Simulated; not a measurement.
# As2Si2Ni2, HSE06: a self-consistent calculation at fixed positions

Program: an electronic-structure code (development build), plane waves with its own PAW datasets. The cell is a known structure type with other elements put in, at an estimated volume. It was generated, and needn't be a real material.

## Input

Lengths are in Å, energies in eV and positions fractional. Keys for the starting density, mixing and convergence are left out.

```yaml
crystal:
  lattice:
    - [3.372752, 0.0, 0.0]
    - [0.0, 3.372752, 0.0]
    - [0.0, 0.0, 7.632073]
  atoms:
    - { symbol: As, position: [0.25, 0.25, 0.6117], spin: 0.0 }
    - { symbol: As, position: [0.75, 0.75, 0.3883], spin: 0.0 }
    - { symbol: Si, position: [0.75, 0.25, 0.0], spin: 0.0 }
    - { symbol: Si, position: [0.25, 0.75, 0.0], spin: 0.0 }
    - { symbol: Ni, position: [0.25, 0.25, 0.2558], spin: 2.0 }
    - { symbol: Ni, position: [0.75, 0.75, 0.7442], spin: -2.0 }
kpoints:
  mp_grid: { grid: [3, 3, 1], shift: [0, 0, 0] }
magnetization:
  spin_polarized: true
scf:
  occupations: { method: cold, width: 0.0268 }
hamiltonian:
  pseudopotentials: { kind: paw }
  xc: hse06
basis:
  ecutwfc: 420
```

## Result

The hybrid ran on the mesh above. Its free energy and density were then corrected to a 5×5×3 mesh, by adding the change that a PBE run showed between the two meshes.

- Free energy: -22661.4545 eV per cell, -3776.9091 eV per atom (its zero depends on the PAW datasets)
- Valence electrons: 74
- k-points at the start of the run: 3
- Spin: collinear
- Total spin moment of the cell: about -0.8 μB

Electrons near each atom are the smooth valence density's integral over a sphere (radii in Å: As 1.40, Si 1.40, Ni 1.38). The spheres may overlap, only waves up to 11 Å⁻¹ are summed, and the values aren't ionic charges. The spin moments are the program's own, from other spheres that don't overlap.

| Atom | Electrons | Spin moment, μB |
|---|---|---|
| As 1 | 13.97 | -0.08 |
| As 2 | 13.97 | -0.08 |
| Si 3 | 3.75 | -0.01 |
| Si 4 | 3.75 | -0.01 |
| Ni 5 | 17.80 | -0.20 |
| Ni 6 | 17.80 | -0.20 |

Long-wave Fourier components of the smooth valence density, as its integral over the cell times exp(-iG·r), in electrons:

| h k l | d, Å | Re | Im |
|---|---|---|---|
| 0 0 1 | 7.632 | -15.9 | 0.00 |
| 0 0 2 | 3.816 | -22.6 | 0.00 |
| 0 1 1 | 3.085 | -14.5 | 0.00 |
| 0 1 -1 | 3.085 | 14.5 | 0.00 |
| 1 0 1 | 3.085 | -14.5 | 0.00 |
| 1 0 -1 | 3.085 | 14.5 | 0.00 |
| 0 0 3 | 2.544 | 13.0 | 0.00 |
| 0 1 2 | 2.527 | -15.6 | 0.00 |
| 0 1 -2 | 2.527 | 15.6 | 0.00 |
| 1 0 2 | 2.527 | -15.6 | 0.00 |
| 1 0 -2 | 2.527 | 15.6 | 0.00 |
| 1 1 0 | 2.385 | -40.0 | 0.00 |
| 1 -1 0 | 2.385 | 40.0 | 0.00 |
| 1 1 1 | 2.276 | 13.6 | 0.00 |

This state isn't known to be the ground state.
